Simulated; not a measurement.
# Dy4InGe3AsNi2, r2SCAN: a self-consistent calculation at fixed positions

Program: an electronic-structure code (development build), plane waves with its own PAW datasets. The cell is a crystal's, with a point defect. It was generated, and needn't be a real material.

## Input

Lengths are in Å, energies in eV and positions fractional. Keys for the starting density, mixing and convergence are left out.

```yaml
crystal:
  lattice:
    - [0.009526, 4.166653, 0.004028]
    - [7.566024, -2.065932, 0.105101]
    - [2.1047, -0.001298, -6.555135]
  atoms:
    - { symbol: Dy, position: [0.410953, 0.8553, 0.381897] }
    - { symbol: Dy, position: [0.546085, 0.216645, 0.6415] }
    - { symbol: Dy, position: [0.317927, 0.695889, 0.912782] }
    - { symbol: Dy, position: [0.651256, 0.309461, 0.053923] }
    - { symbol: In, position: [0.96927, 0.014779, 0.015866] }
    - { symbol: Ge, position: [0.257783, 0.430235, 0.724587] }
    - { symbol: Ge, position: [0.810928, 0.553361, 0.268977] }
    - { symbol: As, position: [0.056814, 0.11698, 0.364785] }
    - { symbol: Ge, position: [0.953142, 0.849962, 0.644572] }
    - { symbol: Ni, position: [0.210473, 0.477975, 0.323916] }
    - { symbol: Ni, position: [0.779198, 0.570372, 0.657435] }
kpoints:
  mp_grid: { grid: [5, 3, 3], shift: [0.5, 0.5, 0.0] }
magnetization:
  spin_polarized: false
scf:
  occupations: { method: fermi_dirac }
  lower_state_search: standard
hamiltonian:
  pseudopotentials: { kind: paw }
  xc: r2scan
basis:
  ecutwfc: 500
```

## Result

- Free energy: -77534.4378 eV per cell, -7048.5853 eV per atom (its zero depends on the PAW datasets)
- Energy extrapolated to zero smearing: -77533.8641 eV per cell
- Valence electrons: 186
- k-points at the start of the run: 23
- Spin: not polarised

Electrons near each atom are the smooth valence density's integral over a sphere (radii in Å: Dy 1.40, In 1.40, Ge 1.40, As 1.40, Ni 1.38). The spheres may overlap, only waves up to 11 Å⁻¹ are summed, and the values aren't ionic charges.

| Atom | Electrons |
|---|---|
| Dy 1 | 18.01 |
| Dy 2 | 18.08 |
| Dy 3 | 17.99 |
| Dy 4 | 18.02 |
| In 5 | 11.58 |
| Ge 6 | 13.56 |
| Ge 7 | 13.76 |
| As 8 | 14.44 |
| Ge 9 | 13.66 |
| Ni 10 | 18.22 |
| Ni 11 | 18.29 |

Long-wave Fourier components of the smooth valence density, as its integral over the cell times exp(-iG·r), in electrons:

| h k l | d, Å | Re | Im |
|---|---|---|---|
| 0 1 0 | 7.241 | -24.7 | 0.66 |
| 0 0 1 | 6.584 | -18.3 | 2.83 |
| 0 1 1 | 5.785 | -7.19 | -9.83 |
| 0 1 -1 | 4.288 | 3.17 | 0.41 |
| 1 0 0 | 4.009 | -0.94 | -4.89 |
| 1 -1 0 | 3.999 | -4.48 | -10.9 |
| 0 2 1 | 3.655 | -8.76 | -22.6 |
| 0 2 0 | 3.620 | 7.36 | 0.36 |
| 1 0 1 | 3.552 | -10.9 | -4.72 |
| 1 -1 -1 | 3.550 | -25.2 | -2.97 |
| 0 1 2 | 3.394 | 9.13 | 3.67 |
| 1 0 -1 | 3.310 | 3.66 | 12.5 |
| 1 -1 1 | 3.299 | 9.33 | 14.8 |
| 0 0 2 | 3.292 | -14.8 | 0.32 |

This state isn't known to be the ground state.
